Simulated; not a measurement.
# Cr3MgTa2F9, PBE: a self-consistent calculation at fixed positions

Program: an electronic-structure code (development build), plane waves with its own PAW datasets. The cell is a known structure type with other elements put in, at an estimated volume. It was generated, and needn't be a real material.

## Input

Lengths are in Å, energies in eV and positions fractional. Keys for the starting density, mixing and convergence are left out.

```yaml
crystal:
  lattice:
    - [5.308607, 0.0, 0.0]
    - [-2.654299, 4.597388, 0.0]
    - [0.0, 0.0, 6.522162]
  atoms:
    - { symbol: Cr, position: [0.33333, 0.66667, 0.665] }
    - { symbol: Cr, position: [0.66667, 0.33333, 0.335] }
    - { symbol: Cr, position: [0.0, 0.0, 0.0] }
    - { symbol: Mg, position: [0.0, 0.0, 0.5] }
    - { symbol: Ta, position: [0.33333, 0.66667, 0.1776] }
    - { symbol: Ta, position: [0.66667, 0.33333, 0.8224] }
    - { symbol: F, position: [0.5, 0.0, 0.0] }
    - { symbol: F, position: [0.0, 0.5, 0.0] }
    - { symbol: F, position: [0.5, 0.5, 0.0] }
    - { symbol: F, position: [0.17082, 0.34164, 0.32515] }
    - { symbol: F, position: [0.65836, 0.82918, 0.32515] }
    - { symbol: F, position: [0.17082, 0.82918, 0.32515] }
    - { symbol: F, position: [0.34164, 0.17082, 0.67485] }
    - { symbol: F, position: [0.82918, 0.65836, 0.67485] }
    - { symbol: F, position: [0.82918, 0.17082, 0.67485] }
kpoints:
  mp_grid: { grid: [4, 4, 3], shift: [0.0, 0.0, 0.5] }
magnetization:
  spin_polarized: false
scf:
  occupations: { method: cold, width: 0.0857 }
  lower_state_search: "off"
hamiltonian:
  pseudopotentials: { kind: paw }
  xc: pbe
basis:
  ecutwfc: 420
```

## Result

- Free energy: -39174.1182 eV per cell, -2611.6079 eV per atom (its zero depends on the PAW datasets)
- Energy extrapolated to zero smearing: -39174.1227 eV per cell
- Valence electrons: 141
- k-points at the start of the run: 9
- Spin: not polarised

Electrons near each atom are the smooth valence density's integral over a sphere (radii in Å: Cr 1.40, Mg 1.40, Ta 1.40, F 0.96). The spheres may overlap, only waves up to 11 Å⁻¹ are summed, and the values aren't ionic charges.

| Atom | Electrons |
|---|---|
| Cr 1 | 13.04 |
| Cr 2 | 13.04 |
| Cr 3 | 13.03 |
| Mg 4 | 10.27 |
| Ta 5 | 13.45 |
| Ta 6 | 13.45 |
| F 7 | 6.89 |
| F 8 | 6.89 |
| F 9 | 6.89 |
| F 10 | 6.90 |
| F 11 | 6.90 |
| F 12 | 6.90 |
| F 13 | 6.90 |
| F 14 | 6.90 |
| F 15 | 6.90 |

Long-wave Fourier components of the smooth valence density, as its integral over the cell times exp(-iG·r), in electrons:

| h k l | d, Å | Re | Im |
|---|---|---|---|
| 0 0 1 | 6.522 | 2.14 | 0.00 |
| 1 -1 0 | 4.597 | -2.21 | 0.00 |
| 0 1 0 | 4.597 | -2.21 | 0.00 |
| 1 0 0 | 4.597 | -2.21 | 0.00 |
| 1 -1 1 | 3.758 | 3.12 | 0.00 |
| 1 -1 -1 | 3.758 | -9.48 | 0.00 |
| 0 1 1 | 3.758 | 3.12 | 0.00 |
| 0 1 -1 | 3.758 | -9.48 | 0.00 |
| 1 0 1 | 3.758 | -9.48 | 0.00 |
| 1 0 -1 | 3.758 | 3.12 | 0.00 |
| 0 0 2 | 3.261 | -4.00 | 0.00 |
| 1 0 2 | 2.660 | 2.18 | 0.00 |
| 1 0 -2 | 2.660 | 29.1 | 0.00 |
| 1 -1 2 | 2.660 | 29.1 | 0.00 |

This state isn't known to be the ground state.
